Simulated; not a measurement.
# As4IO6K, r2SCAN: a self-consistent calculation at fixed positions

Program: an electronic-structure code (development build), plane waves with its own PAW datasets. The cell is a known structure type with other elements put in, then strained and with its atoms displaced. It was generated, and needn't be a real material.

## Input

Lengths are in Å, energies in eV and positions fractional. Keys for the starting density, mixing and convergence are left out.

```yaml
crystal:
  lattice:
    - [2.735098, 4.556517, 0.126281]
    - [-2.665907, 4.516569, 0.136941]
    - [-0.018179, 0.259161, 9.68641]
  atoms:
    - { symbol: As, position: [0.316547, 0.358189, 0.194789] }
    - { symbol: As, position: [0.64374, 0.686893, 0.21192] }
    - { symbol: As, position: [0.345254, 0.328817, 0.78857] }
    - { symbol: As, position: [0.663787, 0.674044, 0.777379] }
    - { symbol: I, position: [0.015676, 0.987143, 0.995256] }
    - { symbol: O, position: [0.497019, 0.489999, 0.318767] }
    - { symbol: O, position: [0.479352, 0.991234, 0.317642] }
    - { symbol: O, position: [0.993355, 0.510767, 0.309075] }
    - { symbol: O, position: [0.975513, 0.508962, 0.682417] }
    - { symbol: O, position: [0.465208, 0.016584, 0.67378] }
    - { symbol: O, position: [0.518917, 0.51551, 0.68469] }
    - { symbol: K, position: [0.994517, 0.018201, 0.496014] }
kpoints:
  mp_grid: { grid: [4, 4, 2], shift: [0.5, 0.0, 0.0] }
magnetization:
  spin_polarized: false
scf:
  occupations: { method: fermi_dirac }
  lower_state_search: "off"
hamiltonian:
  pseudopotentials: { kind: paw }
  xc: r2scan
basis:
  ecutwfc: 500
```

## Result

- Free energy: -31939.7444 eV per cell, -2661.6454 eV per atom (its zero depends on the PAW datasets)
- Energy extrapolated to zero smearing: -31939.7444 eV per cell
- Valence electrons: 122
- k-points at the start of the run: 16
- Spin: not polarised

Electrons near each atom are the smooth valence density's integral over a sphere (radii in Å: As 1.40, I 1.40, O 0.95, K 1.40). The spheres may overlap, only waves up to 11 Å⁻¹ are summed, and the values aren't ionic charges.

| Atom | Electrons |
|---|---|
| As 1 | 14.31 |
| As 2 | 14.93 |
| As 3 | 14.35 |
| As 4 | 15.61 |
| I 5 | 15.10 |
| O 6 | 5.71 |
| O 7 | 5.71 |
| O 8 | 5.71 |
| O 9 | 5.77 |
| O 10 | 5.73 |
| O 11 | 5.85 |
| K 12 | 7.77 |

Long-wave Fourier components of the smooth valence density, as the integral over the cell of the density times exp(-iG·r), in electrons:

| h k l | d, Å | Re | Im |
|---|---|---|---|
| 0 0 1 | 9.675 | 7.31 | 0.66 |
| 0 0 2 | 4.837 | -43.5 | -3.02 |
| 1 0 0 | 4.670 | -16.2 | -2.49 |
| 0 1 0 | 4.609 | -14.3 | 2.84 |
| 1 1 0 | 4.531 | -14.0 | -2.92 |
| 1 0 1 | 4.247 | 2.62 | -3.86 |
| 0 1 1 | 4.214 | 5.87 | 1.21 |
| 1 1 1 | 4.194 | 6.41 | 2.82 |
| 1 0 -1 | 4.166 | 7.30 | -2.69 |
| 0 1 -1 | 4.109 | 2.53 | -0.29 |
| 1 1 -1 | 4.018 | 3.74 | 3.54 |
| 1 1 2 | 3.403 | 39.8 | 5.26 |
| 1 0 2 | 3.402 | 40.9 | 0.18 |
| 0 1 2 | 3.392 | 41.7 | -0.12 |

This state isn't known to be the ground state.
